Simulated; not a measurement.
# Ru3Al4, a composed functional: a self-consistent calculation at fixed positions

Program: an electronic-structure code (development build), plane waves with its own PAW datasets. The cell is a crystal's, with a point defect. It was generated, and needn't be a real material.

## Input

Lengths are in Å, energies in eV and positions fractional. Keys for the starting density, mixing and convergence are left out.

```yaml
crystal:
  lattice:
    - [3.109367, 2.921199, -3.086919]
    - [-3.060022, 3.049, 3.264065]
    - [2.970719, 0.113246, 3.061516]
  atoms:
    - { symbol: Ru, position: [0.236859, 0.226022, 0.503445] }
    - { symbol: Ru, position: [0.750376, 0.771525, 0.504728] }
    - { symbol: Ru, position: [0.508345, 0.010707, 0.001338] }
    - { symbol: Al, position: [0.015389, 0.02865, 0.006221] }
    - { symbol: Al, position: [0.4849, 0.511895, 0.021628] }
    - { symbol: Al, position: [0.772487, 0.252469, 0.4894] }
    - { symbol: Al, position: [0.256562, 0.748299, 0.487492] }
kpoints:
  mp_grid: { grid: [4, 4, 4], shift: [0.0, 0.5, 0.5] }
magnetization:
  spin_polarized: false
scf:
  occupations: { method: fermi_dirac, width: 0.0353 }
  lower_state_search: "off"
hamiltonian:
  pseudopotentials: { kind: paw }
  xc:
    exchange: { pbe: { weight: 1.0, kappa: 1.166, mu: 0.1383 } }
    correlation: pbesol
basis:
  ecutwfc: 420
```

## Result

- Free energy: -19602.8849 eV per cell, -2800.4121 eV per atom (its zero depends on the PAW datasets)
- Energy extrapolated to zero smearing: -19602.8724 eV per cell
- Valence electrons: 60
- k-points at the start of the run: 32
- Spin: not polarised

Electrons near each atom are the smooth valence density's integral over a sphere (radii in Å: Ru 1.40, Al 1.40). The spheres may overlap, only waves up to 11 Å⁻¹ are summed, and the values aren't ionic charges.

| Atom | Electrons |
|---|---|
| Ru 1 | 15.37 |
| Ru 2 | 15.26 |
| Ru 3 | 15.29 |
| Al 4 | 2.47 |
| Al 5 | 2.24 |
| Al 6 | 2.30 |
| Al 7 | 2.28 |

Long-wave Fourier components of the smooth valence density, as its integral over the cell times exp(-iG·r), in electrons:

| h k l | d, Å | Re | Im |
|---|---|---|---|
| 0 1 0 | 5.011 | 17.0 | -1.05 |
| 1 0 0 | 4.880 | -11.8 | 0.39 |
| 1 -1 0 | 4.424 | 12.4 | 1.28 |
| 0 0 1 | 4.260 | -12.3 | 0.07 |
| 0 1 1 | 3.347 | 7.50 | -0.74 |
| 1 0 1 | 3.254 | -11.4 | 0.57 |
| 1 0 -1 | 3.166 | -10.9 | 0.20 |
| 0 1 -1 | 3.153 | 7.24 | -0.79 |
| 1 -1 -1 | 3.113 | -27.7 | -1.37 |
| 1 -1 1 | 3.026 | -27.2 | -0.23 |
| 1 1 0 | 2.981 | -26.6 | -0.05 |
| 1 -2 0 | 2.674 | -4.41 | -0.54 |
| 2 -1 0 | 2.614 | 7.35 | -0.48 |
| 0 2 0 | 2.505 | -7.35 | -1.39 |

This state isn't known to be the ground state.
